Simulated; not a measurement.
# P8Fe2, HSE06: a self-consistent calculation at fixed positions

Program: an electronic-structure code (development build), plane waves with its own PAW datasets. The cell is strained, with displaced atoms. It was generated, and needn't be a real material.

## Input

Lengths are in Å, energies in eV and positions fractional. Keys for the starting density, mixing and convergence are left out.

```yaml
crystal:
  lattice:
    - [4.894147, 0.007242, -0.026685]
    - [2.439685, -5.002911, -0.001617]
    - [0.029484, 0.012698, -5.474063]
  atoms:
    - { symbol: P, position: [0.702419, 0.970944, 0.69504] }
    - { symbol: P, position: [0.28595, 0.036199, 0.202603] }
    - { symbol: P, position: [0.689637, 0.031744, 0.307801] }
    - { symbol: P, position: [0.321262, 0.961368, 0.808283] }
    - { symbol: Fe, position: [0.19092, 0.641464, 0.745683] }
    - { symbol: Fe, position: [0.825288, 0.352618, 0.244029] }
    - { symbol: P, position: [0.359866, 0.641522, 0.381661] }
    - { symbol: P, position: [0.637955, 0.369462, 0.866451] }
    - { symbol: P, position: [0.004289, 0.345893, 0.62474] }
    - { symbol: P, position: [0.010208, 0.62239, 0.129914] }
kpoints:
  mp_grid: { grid: [3, 2, 2], shift: [0, 0, 0] }
magnetization:
  spin_polarized: false
scf:
  occupations: { method: fermi_dirac }
hamiltonian:
  pseudopotentials: { kind: paw }
  xc: hse06
basis:
  ecutwfc: 420
```

## Result

The hybrid ran on the mesh above. Its free energy and density were then corrected to a 4×4×4 mesh, by adding the change that a PBE run showed between the two meshes.

- Free energy: -15008.7195 eV per cell, -1500.8720 eV per atom (its zero depends on the PAW datasets)
- Valence electrons: 72
- k-points at the start of the run: 8
- Spin: not polarised

Electrons near each atom are the smooth valence density's integral over a sphere (radii in Å: P 1.39, Fe 1.40). The spheres may overlap, only waves up to 11 Å⁻¹ are summed, and the values aren't ionic charges.

| Atom | Electrons |
|---|---|
| P 1 | 5.28 |
| P 2 | 5.26 |
| P 3 | 5.25 |
| P 4 | 5.37 |
| Fe 5 | 16.89 |
| Fe 6 | 16.94 |
| P 7 | 5.03 |
| P 8 | 5.06 |
| P 9 | 4.99 |
| P 10 | 4.95 |

Long-wave Fourier components of the smooth valence density, as its integral over the cell times exp(-iG·r), in electrons:

| h k l | d, Å | Re | Im |
|---|---|---|---|
| 0 0 1 | 5.474 | -0.34 | 0.11 |
| 0 1 0 | 5.006 | -13.1 | -0.61 |
| 1 0 0 | 4.402 | 9.37 | -0.84 |
| 1 1 0 | 4.392 | 11.1 | -0.80 |
| 0 1 -1 | 3.703 | 16.3 | -0.28 |
| 0 1 1 | 3.686 | -17.1 | -0.88 |
| 1 0 1 | 3.450 | 20.0 | -1.36 |
| 1 1 1 | 3.438 | -19.3 | -0.28 |
| 1 1 -1 | 3.413 | 18.9 | -2.14 |
| 1 0 -1 | 3.411 | -19.7 | 1.83 |
| 1 -1 0 | 2.761 | -25.6 | 1.86 |
| 1 2 0 | 2.754 | -25.8 | 0.37 |
| 0 0 2 | 2.737 | -26.5 | -1.26 |
| 0 2 0 | 2.503 | -1.67 | -0.23 |

This state isn't known to be the ground state.
